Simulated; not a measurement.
# InCs2Cl6Na, r2SCAN: a self-consistent calculation at fixed positions

Program: an electronic-structure code (development build), plane waves with its own PAW datasets. The cell is disordered. It was generated, and needn't be a real material.

## Input

Lengths are in Å, energies in eV and positions fractional. Keys for the starting density, mixing and convergence are left out.

```yaml
crystal:
  lattice:
    - [5.884573, -0.817226, 1.336333]
    - [0.107344, 7.857661, -1.611132]
    - [0.547609, -0.007578, 6.849717]
  atoms:
    - { symbol: In, position: [0.064011, 0.206996, 0.000269] }
    - { symbol: Cs, position: [0.151678, 0.63222, 0.399136] }
    - { symbol: Cs, position: [0.670855, 0.189844, 0.511443] }
    - { symbol: Cl, position: [0.412155, 0.468497, 0.914172] }
    - { symbol: Cl, position: [0.752556, 0.536322, 0.077321] }
    - { symbol: Cl, position: [0.269979, 0.919224, 0.79815] }
    - { symbol: Cl, position: [0.126229, 0.052629, 0.560677] }
    - { symbol: Cl, position: [0.972188, 0.877546, 0.130746] }
    - { symbol: Cl, position: [0.354106, 0.040549, 0.157166] }
    - { symbol: Na, position: [0.665173, 0.803287, 0.863334] }
kpoints:
  mp_grid: { grid: [3, 3, 3], shift: [0.5, 0.5, 0.0] }
magnetization:
  spin_polarized: false
scf:
  occupations: { method: fermi_dirac }
  lower_state_search: "off"
hamiltonian:
  pseudopotentials: { kind: paw }
  xc: r2scan
basis:
  ecutwfc: 500
```

## Result

- Free energy: -24982.7729 eV per cell, -2498.2773 eV per atom (its zero depends on the PAW datasets)
- Energy extrapolated to zero smearing: -24982.6660 eV per cell
- Valence electrons: 82
- k-points at the start of the run: 14
- Spin: not polarised

Electrons near each atom are the smooth valence density's integral over a sphere (radii in Å: In 1.40, Cs 1.40, Cl 1.28, Na 1.40). The spheres may overlap, only waves up to 11 Å⁻¹ are summed, and the values aren't ionic charges.

| Atom | Electrons |
|---|---|
| In 1 | 11.26 |
| Cs 2 | 6.68 |
| Cs 3 | 6.70 |
| Cl 4 | 6.22 |
| Cl 5 | 6.15 |
| Cl 6 | 6.27 |
| Cl 7 | 6.22 |
| Cl 8 | 6.22 |
| Cl 9 | 6.21 |
| Na 10 | 8.15 |

Long-wave Fourier components of the smooth valence density, as its integral over the cell times exp(-iG·r), in electrons:

| h k l | d, Å | Re | Im |
|---|---|---|---|
| 0 1 0 | 7.811 | 13.5 | -0.81 |
| 0 0 1 | 6.478 | 18.7 | 1.28 |
| 1 0 0 | 5.781 | 7.21 | -7.79 |
| 0 1 -1 | 5.436 | -0.53 | -2.00 |
| 1 0 1 | 5.051 | 0.88 | -6.24 |
| 1 -1 0 | 4.914 | 10.3 | -4.55 |
| 1 -1 1 | 4.750 | 12.4 | 10.7 |
| 0 1 1 | 4.633 | -3.74 | 4.38 |
| 1 1 0 | 4.419 | 1.51 | -11.8 |
| 0 2 0 | 3.906 | 1.88 | -4.56 |
| 1 1 1 | 3.867 | -3.41 | -14.3 |
| 1 0 -1 | 3.826 | 1.23 | 8.85 |
| 0 2 -1 | 3.612 | 7.35 | 13.4 |
| 1 -2 1 | 3.487 | -10.9 | 4.11 |

This state isn't known to be the ground state.
